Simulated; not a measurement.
# BiPtO4Lu, r2SCAN: a self-consistent calculation at fixed positions

Program: an electronic-structure code (development build), plane waves with its own PAW datasets. The cell is a crystal's, with a point defect. It was generated, and needn't be a real material.

## Input

Lengths are in Å, energies in eV and positions fractional. Keys for the starting density, mixing and convergence are left out.

```yaml
crystal:
  lattice:
    - [3.696344, -0.064095, -0.033669]
    - [-0.064095, 3.551116, -0.001665]
    - [-0.083006, -0.004104, 8.906253]
  atoms:
    - { symbol: Bi, position: [0.505446, 0.515286, 0.738627] }
    - { symbol: Pt, position: [0.022554, 0.957407, 0.502396] }
    - { symbol: O, position: [0.545876, 0.032749, 0.85887] }
    - { symbol: O, position: [0.027953, 0.502335, 0.824558] }
    - { symbol: O, position: [0.519057, 0.042478, 0.137354] }
    - { symbol: O, position: [0.040715, 0.532276, 0.132788] }
    - { symbol: Lu, position: [0.03412, 0.018031, 0.991401] }
kpoints:
  mp_grid: { grid: [5, 5, 2], shift: [0.0, 0.0, 0.0] }
magnetization:
  spin_polarized: false
scf:
  occupations: { method: methfessel_paxton, width: 0.0209 }
  lower_state_search: "off"
hamiltonian:
  pseudopotentials: { kind: paw }
  xc: r2scan
basis:
  ecutwfc: 500
```

## Result

- Free energy: -41959.5662 eV per cell, -5994.2237 eV per atom (its zero depends on the PAW datasets)
- Energy extrapolated to zero smearing: -41959.5662 eV per cell
- Valence electrons: 82
- k-points at the start of the run: 26
- Spin: not polarised

Electrons near each atom are the smooth valence density's integral over a sphere (radii in Å: Bi 1.40, Pt 1.40, O 0.95, Lu 1.40). The spheres may overlap, only waves up to 11 Å⁻¹ are summed, and the values aren't ionic charges.

| Atom | Electrons |
|---|---|
| Bi 1 | 13.25 |
| Pt 2 | 16.55 |
| O 3 | 5.91 |
| O 4 | 5.94 |
| O 5 | 5.39 |
| O 6 | 5.45 |
| Lu 7 | 23.31 |

Long-wave Fourier components of the smooth valence density, as its integral over the cell times exp(-iG·r), in electrons:

| h k l | d, Å | Re | Im |
|---|---|---|---|
| 0 0 1 | 8.905 | 19.7 | 16.0 |
| 0 0 2 | 4.453 | 18.2 | -0.91 |
| 1 0 0 | 3.694 | 22.0 | -5.68 |
| 0 1 0 | 3.550 | 21.4 | 0.81 |
| 1 0 -1 | 3.435 | 6.84 | 4.53 |
| 1 0 1 | 3.390 | 5.19 | -8.84 |
| 0 1 -1 | 3.299 | 8.29 | 1.91 |
| 0 1 1 | 3.296 | 7.66 | -13.9 |
| 0 0 3 | 2.968 | -7.68 | -7.50 |
| 1 0 -2 | 2.869 | 33.4 | -7.06 |
| 1 0 2 | 2.818 | 31.3 | -3.06 |
| 0 1 -2 | 2.777 | 33.6 | -2.92 |
| 0 1 2 | 2.774 | 35.6 | 3.63 |
| 1 -1 0 | 2.606 | 14.9 | -4.33 |

This state isn't known to be the ground state.
